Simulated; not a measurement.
# Am2O4, PBE +U: a self-consistent calculation at fixed positions

Program: an electronic-structure code (development build), plane waves with its own PAW datasets. The cell is a known structure type with other elements put in, at an estimated volume. It was generated, and needn't be a real material.

## Input

Lengths are in Å, energies in eV and positions fractional. Keys for the starting density, mixing and convergence are left out.

```yaml
crystal:
  lattice:
    - [2.70275469, 2.70275469, 0.0]
    - [-2.70275469, 2.70275469, 0.0]
    - [0.0, 0.0, 5.40550939]
  atoms:
    - { symbol: Am, position: [0.0, 0.0, 0.0], spin: 5.0 }
    - { symbol: Am, position: [0.5, 0.5, 0.5], spin: -5.0 }
    - { symbol: O, position: [0.5, 0.0, 0.25] }
    - { symbol: O, position: [0.0, 0.5, 0.75] }
    - { symbol: O, position: [0.5, 0.0, 0.75] }
    - { symbol: O, position: [0.0, 0.5, 0.25] }
kpoints:
  mp_grid: { grid: [5, 5, 4], shift: [0.0, 0.0, 0.5] }
magnetization:
  spin_polarized: true
scf:
  occupations: { method: fermi_dirac }
hamiltonian:
  pseudopotentials: { kind: paw }
  xc: pbe
  hubbard:
    projectors: all-electron-ortho-atomic
    sites: [{ species: Am, l: f, u_eff: 2.94 }]
basis:
  ecutwfc: 420
```

## Result

- Free energy: -33504.3681 eV per cell, -5584.0613 eV per atom (its zero depends on the PAW datasets)
- Energy extrapolated to zero smearing: -33504.3098 eV per cell
- Valence electrons: 58
- k-points at the start of the run: 50 (the crystal's symmetry wasn't imposed)
- Spin: collinear
- Total spin moment of the cell: about -10.0 μB

Electrons near each atom are the smooth valence density's integral over a sphere (radii in Å: Am 1.40, O 0.95). The spheres may overlap, only waves up to 11 Å⁻¹ are summed, and the values aren't ionic charges. The spin moments are the program's own, from other spheres that don't overlap.

| Atom | Electrons | Spin moment, μB |
|---|---|---|
| Am 1 | 14.42 | -5.03 |
| Am 2 | 14.42 | -5.03 |
| O 3 | 5.68 | 0.28 |
| O 4 | 5.68 | 0.28 |
| O 5 | 5.68 | 0.28 |
| O 6 | 5.68 | 0.28 |

Long-wave Fourier components of the smooth valence density, as the integral over the cell of the density times exp(-iG·r), in electrons:

| h k l | d, Å | Re | Im |
|---|---|---|---|
| 0 1 1 | 3.121 | 17.9 | 0.00 |
| 0 1 -1 | 3.121 | 17.9 | 0.00 |
| 1 0 1 | 3.121 | 17.9 | 0.00 |
| 1 0 -1 | 3.121 | 17.9 | 0.00 |
| 0 0 2 | 2.703 | -1.69 | 0.00 |
| 1 1 0 | 2.703 | -1.70 | 0.00 |
| 1 -1 0 | 2.703 | -1.70 | 0.00 |
| 1 1 2 | 1.911 | 19.6 | 0.00 |
| 1 1 -2 | 1.911 | 19.6 | 0.00 |
| 1 -1 2 | 1.911 | 19.6 | 0.00 |
| 1 -1 -2 | 1.911 | 19.6 | 0.00 |
| 0 2 0 | 1.911 | 19.6 | 0.00 |
| 2 0 0 | 1.911 | 19.6 | 0.00 |
| 0 1 3 | 1.630 | 5.41 | 0.00 |

This state isn't known to be the ground state. An open f shell has many self-consistent states, and a run often ends in a higher one.
